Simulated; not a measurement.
# Fe4Zr4S4O4, PBE +U: a self-consistent calculation at fixed positions

Program: an electronic-structure code (development build), plane waves with its own PAW datasets. The cell is a known structure type with other elements put in, at an estimated volume. It was generated, and needn't be a real material.

## Input

Lengths are in Å, energies in eV and positions fractional. Keys for the starting density, mixing and convergence are left out.

```yaml
crystal:
  lattice:
    - [0.0, 6.25379141, 0.0]
    - [-1.80531419, 3.1268957, 10.92167369]
    - [1.80531419, 3.1268957, 10.92167369]
  atoms:
    - { symbol: Fe, position: [0.27992, 0.72008, 0.72008], spin: 4.0 }
    - { symbol: Fe, position: [0.77992, 0.22008, 0.22008], spin: 4.0 }
    - { symbol: Fe, position: [0.02992, 0.97008, 0.97008], spin: 4.0 }
    - { symbol: Fe, position: [0.52992, 0.47008, 0.47008], spin: 4.0 }
    - { symbol: Zr, position: [0.4798, 0.85354, 0.85353] }
    - { symbol: Zr, position: [0.9798, 0.35354, 0.35353] }
    - { symbol: Zr, position: [0.06313, 0.60353, 0.60354] }
    - { symbol: Zr, position: [0.56313, 0.10353, 0.10354] }
    - { symbol: S, position: [0.40256, 0.2641, 0.26411] }
    - { symbol: S, position: [0.90256, 0.7641, 0.76411] }
    - { symbol: S, position: [0.31923, 0.01411, 0.0141] }
    - { symbol: S, position: [0.81923, 0.51411, 0.5141] }
    - { symbol: O, position: [0.3622, 0.6378, 0.6378] }
    - { symbol: O, position: [0.8622, 0.1378, 0.1378] }
    - { symbol: O, position: [0.1122, 0.8878, 0.8878] }
    - { symbol: O, position: [0.6122, 0.3878, 0.3878] }
kpoints:
  mp_grid: { grid: [3, 5, 5], shift: [0.0, 0.5, 0.5] }
magnetization:
  spin_polarized: true
scf:
  occupations: { method: fermi_dirac, width: 0.0175 }
hamiltonian:
  pseudopotentials: { kind: paw }
  xc: pbe
  hubbard:
    projectors: all-electron-ortho-atomic
    sites: [{ species: Fe, l: d, u_eff: 1.08 }]
basis:
  ecutwfc: 420
```

## Result

- Free energy: -40542.8529 eV per cell, -2533.9283 eV per atom (its zero depends on the PAW datasets)
- Energy extrapolated to zero smearing: -40542.8504 eV per cell
- Valence electrons: 160
- k-points at the start of the run: 38 (the crystal's symmetry wasn't imposed)
- Spin: collinear
- Total spin moment of the cell: about 8.0 μB

Electrons near each atom are the smooth valence density's integral over a sphere (radii in Å: Fe 1.40, Zr 1.40, S 1.32, O 0.95). The spheres may overlap, only waves up to 11 Å⁻¹ are summed, and the values aren't ionic charges. The spin moments are the program's own, from other spheres that don't overlap.

| Atom | Electrons | Spin moment, μB |
|---|---|---|
| Fe 1 | 16.16 | 2.34 |
| Fe 2 | 16.16 | 2.34 |
| Fe 3 | 16.16 | 2.34 |
| Fe 4 | 16.16 | 2.34 |
| Zr 5 | 9.97 | -0.32 |
| Zr 6 | 9.97 | -0.32 |
| Zr 7 | 9.97 | -0.32 |
| Zr 8 | 9.97 | -0.32 |
| S 9 | 5.60 | 0.06 |
| S 10 | 5.60 | 0.06 |
| S 11 | 5.60 | 0.06 |
| S 12 | 5.60 | 0.06 |
| O 13 | 5.78 | 0.02 |
| O 14 | 5.78 | 0.02 |
| O 15 | 5.78 | 0.01 |
| O 16 | 5.78 | 0.01 |

Long-wave Fourier components of the smooth valence density, as its integral over the cell times exp(-iG·r), in electrons:

| h k l | d, Å | Re | Im |
|---|---|---|---|
| 0 2 2 | 5.461 | 6.73 | 20.2 |
| 1 0 1 | 3.127 | 47.0 | 0.00 |
| 1 1 0 | 3.127 | 47.0 | 0.00 |
| 2 1 1 | 3.127 | 47.0 | 0.00 |
| 1 0 -1 | 3.006 | -18.0 | -3.58 |
| 1 -1 0 | 3.006 | -18.0 | -3.52 |
| 1 1 2 | 3.006 | 18.0 | -3.52 |
| 1 2 1 | 3.006 | 18.0 | -3.58 |
| 2 0 0 | 3.006 | 18.0 | 3.58 |
| 2 2 2 | 3.006 | -18.0 | 3.58 |
| 0 4 4 | 2.730 | 32.9 | 46.2 |
| 1 -1 -2 | 2.713 | 20.5 | -41.4 |
| 1 -2 -1 | 2.713 | 20.4 | -41.4 |
| 1 2 3 | 2.713 | 20.4 | 41.4 |

This state isn't known to be the ground state.
